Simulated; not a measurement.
# Ge2Si10Sr2Ta2, r2SCAN: a self-consistent calculation at fixed positions

Program: an electronic-structure code (development build), plane waves with its own PAW datasets. The cell is a known structure type with other elements put in, at an estimated volume. It was generated, and needn't be a real material.

## Input

Lengths are in Å, energies in eV and positions fractional. Keys for the starting density, mixing and convergence are left out.

```yaml
crystal:
  lattice:
    - [3.874778, 5.04787, 0.0]
    - [3.874778, -5.04787, 0.0]
    - [3.521183, 0.0, -7.603114]
  atoms:
    - { symbol: Ge, position: [0.3175, 0.6825, 0.75] }
    - { symbol: Ge, position: [0.6825, 0.3175, 0.25] }
    - { symbol: Si, position: [0.3034, 0.893, 0.8873] }
    - { symbol: Si, position: [0.107, 0.6966, 0.6127] }
    - { symbol: Si, position: [0.6966, 0.107, 0.1127] }
    - { symbol: Si, position: [0.893, 0.3034, 0.3873] }
    - { symbol: Sr, position: [0.3301, 0.6699, 0.25] }
    - { symbol: Sr, position: [0.6699, 0.3301, 0.75] }
    - { symbol: Si, position: [0.0646, 0.9354, 0.25] }
    - { symbol: Si, position: [0.9354, 0.0646, 0.75] }
    - { symbol: Ta, position: [0.0, 0.0, 0.0] }
    - { symbol: Ta, position: [0.0, 0.0, 0.5] }
    - { symbol: Si, position: [0.6338, 0.7566, 0.5891] }
    - { symbol: Si, position: [0.2434, 0.3662, 0.9109] }
    - { symbol: Si, position: [0.3662, 0.2434, 0.4109] }
    - { symbol: Si, position: [0.7566, 0.6338, 0.0891] }
kpoints:
  mp_grid: { grid: [3, 3, 3], shift: [0.0, 0.0, 0.5] }
magnetization:
  spin_polarized: false
scf:
  occupations: { method: fermi_dirac }
  lower_state_search: "off"
hamiltonian:
  pseudopotentials: { kind: paw }
  xc: r2scan
basis:
  ecutwfc: 500
```

## Result

- Free energy: -41967.1368 eV per cell, -2622.9460 eV per atom (its zero depends on the PAW datasets)
- Energy extrapolated to zero smearing: -41967.0256 eV per cell
- Valence electrons: 114
- k-points at the start of the run: 10
- Spin: not polarised

Electrons near each atom are the smooth valence density's integral over a sphere (radii in Å: Ge 1.40, Si 1.40, Sr 1.40, Ta 1.40). The spheres may overlap, only waves up to 11 Å⁻¹ are summed, and the values aren't ionic charges.

| Atom | Electrons |
|---|---|
| Ge 1 | 14.63 |
| Ge 2 | 14.63 |
| Si 3 | 3.94 |
| Si 4 | 3.94 |
| Si 5 | 3.94 |
| Si 6 | 3.94 |
| Sr 7 | 8.32 |
| Sr 8 | 8.32 |
| Si 9 | 3.89 |
| Si 10 | 3.89 |
| Ta 11 | 12.59 |
| Ta 12 | 12.59 |
| Si 13 | 3.93 |
| Si 14 | 3.93 |
| Si 15 | 3.93 |
| Si 16 | 3.93 |

Long-wave Fourier components of the smooth valence density, as its integral over the cell times exp(-iG·r), in electrons:

| h k l | d, Å | Re | Im |
|---|---|---|---|
| 0 1 0 | 5.770 | 8.13 | 0.00 |
| 1 0 0 | 5.770 | 8.13 | 0.00 |
| 0 1 1 | 5.624 | -12.0 | 0.00 |
| 1 0 1 | 5.624 | 12.0 | 0.00 |
| 1 -1 0 | 5.048 | -1.13 | 0.00 |
| 1 -1 1 | 4.205 | -9.49 | 0.00 |
| 1 -1 -1 | 4.205 | 9.49 | 0.00 |
| 0 1 -1 | 3.982 | 13.7 | 0.00 |
| 1 0 -1 | 3.982 | -13.7 | 0.00 |
| 0 1 2 | 3.841 | 34.9 | 0.00 |
| 1 0 2 | 3.841 | 34.9 | 0.00 |
| 0 0 2 | 3.802 | -16.0 | 0.00 |
| 1 1 0 | 3.516 | 48.4 | 0.00 |
| 1 1 2 | 3.386 | -18.4 | 0.00 |

This state isn't known to be the ground state.
